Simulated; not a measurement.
# SnTl2As2S6, PBE: a self-consistent calculation at fixed positions

Program: an electronic-structure code (development build), plane waves with its own PAW datasets. The cell is a crystal's, with a point defect. It was generated, and needn't be a real material.

## Input

Lengths are in Å, energies in eV and positions fractional. Keys for the starting density, mixing and convergence are left out.

```yaml
crystal:
  lattice:
    - [6.781143, -0.024411, 0.01234]
    - [-3.411712, 5.798543, -0.008254]
    - [0.013234, -0.002581, 7.256612]
  atoms:
    - { symbol: Sn, position: [0.991764, 0.000993, 0.971174] }
    - { symbol: Tl, position: [0.353275, 0.679406, 0.363049] }
    - { symbol: Tl, position: [0.671587, 0.335408, 0.5993] }
    - { symbol: As, position: [0.349933, 0.667245, 0.917575] }
    - { symbol: S, position: [0.669682, 0.328112, 0.056427] }
    - { symbol: S, position: [0.195906, 0.325987, 0.770183] }
    - { symbol: S, position: [0.646626, 0.859234, 0.767668] }
    - { symbol: S, position: [0.131342, 0.799509, 0.79058] }
    - { symbol: S, position: [0.79798, 0.655582, 0.216474] }
    - { symbol: S, position: [0.340201, 0.119343, 0.242176] }
    - { symbol: As, position: [0.866665, 0.198819, 0.21386] }
kpoints:
  mp_grid: { grid: [3, 3, 3], shift: [0.5, 0.5, 0.5] }
magnetization:
  spin_polarized: false
scf:
  occupations: { method: fermi_dirac }
  lower_state_search: "off"
hamiltonian:
  pseudopotentials: { kind: paw }
  xc: pbe
basis:
  ecutwfc: 420
```

## Result

- Free energy: -44037.2606 eV per cell, -4003.3873 eV per atom (its zero depends on the PAW datasets)
- Energy extrapolated to zero smearing: -44037.2364 eV per cell
- Valence electrons: 106
- k-points at the start of the run: 14
- Spin: not polarised

Electrons near each atom are the smooth valence density's integral over a sphere (radii in Å: Sn 1.40, Tl 1.40, As 1.40, S 1.32). The spheres may overlap, only waves up to 11 Å⁻¹ are summed, and the values aren't ionic charges.

| Atom | Electrons |
|---|---|
| Sn 1 | 12.38 |
| Tl 2 | 11.14 |
| Tl 3 | 11.12 |
| As 4 | 14.39 |
| S 5 | 5.27 |
| S 6 | 5.40 |
| S 7 | 5.53 |
| S 8 | 5.37 |
| S 9 | 5.21 |
| S 10 | 5.13 |
| As 11 | 14.03 |

Long-wave Fourier components of the smooth valence density, as the integral over the cell of the density times exp(-iG·r), in electrons:

| h k l | d, Å | Re | Im |
|---|---|---|---|
| 0 0 1 | 7.257 | 19.3 | -3.13 |
| 1 -1 0 | 5.869 | -7.30 | 16.1 |
| 1 0 0 | 5.832 | -0.14 | 1.02 |
| 0 1 0 | 5.786 | 0.23 | -0.16 |
| 1 -1 1 | 4.571 | 14.1 | 14.8 |
| 1 -1 -1 | 4.556 | 5.93 | 4.59 |
| 1 0 1 | 4.552 | 20.6 | -9.38 |
| 1 0 -1 | 4.540 | 4.25 | -0.19 |
| 0 1 -1 | 4.526 | 20.2 | 8.47 |
| 0 1 1 | 4.522 | 1.59 | 2.93 |
| 0 0 2 | 3.628 | -7.98 | 7.60 |
| 2 -1 0 | 3.390 | 23.8 | -1.77 |
| 1 -2 0 | 3.363 | 23.2 | -1.79 |
| 1 1 0 | 3.342 | 37.8 | -6.71 |

This state isn't known to be the ground state.
